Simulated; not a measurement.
# FeF3, PBE +U: a self-consistent calculation at fixed positions

Program: an electronic-structure code (development build), plane waves with its own PAW datasets. The cell is a known structure type with other elements put in, at an estimated volume. It was generated, and needn't be a real material.

## Input

Lengths are in Å, energies in eV and positions fractional. Keys for the starting density, mixing and convergence are left out.

```yaml
crystal:
  lattice:
    - [3.93398043, 0.0, 0.0]
    - [0.0, 3.93398043, 0.0]
    - [0.0, 0.0, 3.93398043]
  atoms:
    - { symbol: Fe, position: [0.0, 0.0, 0.0], spin: 5.0 }
    - { symbol: F, position: [0.5, 0.0, 0.0] }
    - { symbol: F, position: [0.0, 0.5, 0.0] }
    - { symbol: F, position: [0.0, 0.0, 0.5] }
kpoints:
  mp_grid: { grid: [5, 5, 5], shift: [0.5, 0.5, 0.5] }
magnetization:
  spin_polarized: true
scf:
  occupations: { method: fermi_dirac, width: 0.0196 }
hamiltonian:
  pseudopotentials: { kind: paw }
  xc: pbe
  hubbard:
    projectors: all-electron-ortho-atomic
    sites: [{ species: Fe, l: d, u_eff: 2.31 }]
basis:
  ecutwfc: 420
```

## Result

- Free energy: -6904.9851 eV per cell, -1726.2463 eV per atom (its zero depends on the PAW datasets)
- Energy extrapolated to zero smearing: -6904.9851 eV per cell
- Valence electrons: 37
- k-points at the start of the run: 10
- Spin: collinear
- Total spin moment of the cell: about 5.0 μB

Electrons near each atom are the smooth valence density's integral over a sphere (radii in Å: Fe 1.40, F 0.96). The spheres may overlap, only waves up to 11 Å⁻¹ are summed, and the values aren't ionic charges. The spin moments are the program's own, from other spheres that don't overlap.

| Atom | Electrons | Spin moment, μB |
|---|---|---|
| Fe 1 | 15.60 | 4.05 |
| F 2 | 6.72 | 0.18 |
| F 3 | 6.72 | 0.18 |
| F 4 | 6.72 | 0.18 |

Eigenvalues of the Hubbard occupation matrices (spin up; spin down):

- Fe 1 3d: 0.99 0.99 0.99 0.99 0.99; 0.11 0.11 0.11 0.19 0.19

Long-wave Fourier components of the smooth valence density, as its integral over the cell times exp(-iG·r), in electrons:

| h k l | d, Å | Re | Im |
|---|---|---|---|
| 0 0 1 | 3.934 | 18.5 | 0.00 |
| 0 1 0 | 3.934 | 18.5 | 0.00 |
| 1 0 0 | 3.934 | 18.5 | 0.00 |
| 0 1 1 | 2.782 | 5.32 | 0.00 |
| 0 1 -1 | 2.782 | 5.32 | 0.00 |
| 1 0 1 | 2.782 | 5.32 | 0.00 |
| 1 0 -1 | 2.782 | 5.32 | 0.00 |
| 1 1 0 | 2.782 | 5.32 | 0.00 |
| 1 -1 0 | 2.782 | 5.32 | 0.00 |
| 1 1 1 | 2.271 | -4.26 | 0.00 |
| 1 1 -1 | 2.271 | -4.26 | 0.00 |
| 1 -1 1 | 2.271 | -4.26 | 0.00 |
| 1 -1 -1 | 2.271 | -4.26 | 0.00 |
| 0 0 2 | 1.967 | 20.0 | 0.00 |

This state isn't known to be the ground state.
